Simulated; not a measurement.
# Rb2Gd2S4, PBE +U: a self-consistent calculation at fixed positions

Program: an electronic-structure code (development build), plane waves with its own PAW datasets. The cell is strained, with displaced atoms. It was generated, and needn't be a real material.

## Input

Lengths are in Å, energies in eV and positions fractional. Keys for the starting density, mixing and convergence are left out.

```yaml
crystal:
  lattice:
    - [6.145393, 3.530194, -0.046452]
    - [-2.057001, 1.091704, 7.548019]
    - [2.025848, -3.491022, 0.025125]
  atoms:
    - { symbol: Rb, position: [0.974927, 0.007942, 0.997259] }
    - { symbol: Rb, position: [0.495836, 0.029764, 0.575117] }
    - { symbol: Gd, position: [0.256021, 0.495161, 0.79403], spin: 7.0 }
    - { symbol: Gd, position: [0.734171, 0.488378, 0.265505], spin: -7.0 }
    - { symbol: S, position: [0.124725, 0.68289, 0.306168] }
    - { symbol: S, position: [0.636645, 0.71348, 0.792079] }
    - { symbol: S, position: [0.366627, 0.314024, 0.193201] }
    - { symbol: S, position: [0.897401, 0.319523, 0.663206] }
kpoints:
  mp_grid: { grid: [3, 3, 5], shift: [0.5, 0.0, 0.5] }
magnetization:
  spin_polarized: true
scf:
  occupations: { method: methfessel_paxton, width: 0.0548 }
hamiltonian:
  pseudopotentials: { kind: paw }
  xc: pbe
  hubbard:
    sites: [{ species: Gd, l: f, u_eff: 3.29 }]
    projectors: all-electron-ortho-atomic
basis:
  ecutwfc: 420
```

## Result

- Free energy: -28820.9565 eV per cell, -3602.6196 eV per atom (its zero depends on the PAW datasets)
- Energy extrapolated to zero smearing: -28820.9565 eV per cell
- Valence electrons: 78
- k-points at the start of the run: 23
- Spin: collinear
- Total spin moment of the cell: about 0.0 μB

Electrons near each atom are the smooth valence density's integral over a sphere (radii in Å: Rb 1.40, Gd 1.40, S 1.32). The spheres may overlap, only waves up to 11 Å⁻¹ are summed, and the values aren't ionic charges. The spin moments are the program's own, from other spheres that don't overlap.

| Atom | Electrons | Spin moment, μB |
|---|---|---|
| Rb 1 | 7.50 | 0.00 |
| Rb 2 | 7.49 | 0.00 |
| Gd 3 | 15.79 | 6.89 |
| Gd 4 | 15.69 | -6.92 |
| S 5 | 5.40 | -0.01 |
| S 6 | 5.38 | 0.01 |
| S 7 | 5.49 | -0.01 |
| S 8 | 5.44 | 0.01 |

Long-wave Fourier components of the smooth valence density, as its integral over the cell times exp(-iG·r), in electrons:

| h k l | d, Å | Re | Im |
|---|---|---|---|
| 0 1 0 | 7.552 | -24.7 | -3.05 |
| 1 0 0 | 6.987 | -1.23 | 0.41 |
| 1 -1 0 | 5.619 | 1.47 | 1.21 |
| 1 1 0 | 4.748 | 0.51 | 2.16 |
| 0 0 1 | 3.911 | 1.82 | 1.98 |
| 0 1 -1 | 3.887 | -0.15 | -2.62 |
| 0 2 0 | 3.776 | 23.8 | 1.17 |
| 1 -2 0 | 3.582 | 0.25 | -0.56 |
| 2 0 0 | 3.494 | -13.2 | 0.30 |
| 1 -1 1 | 3.470 | -13.4 | 4.50 |
| 1 0 -1 | 3.468 | -8.09 | -2.51 |
| 2 -1 0 | 3.394 | 19.7 | 3.56 |
| 1 0 1 | 3.360 | 19.3 | -5.14 |
| 1 1 -1 | 3.328 | 18.6 | 9.92 |

This state isn't known to be the ground state.
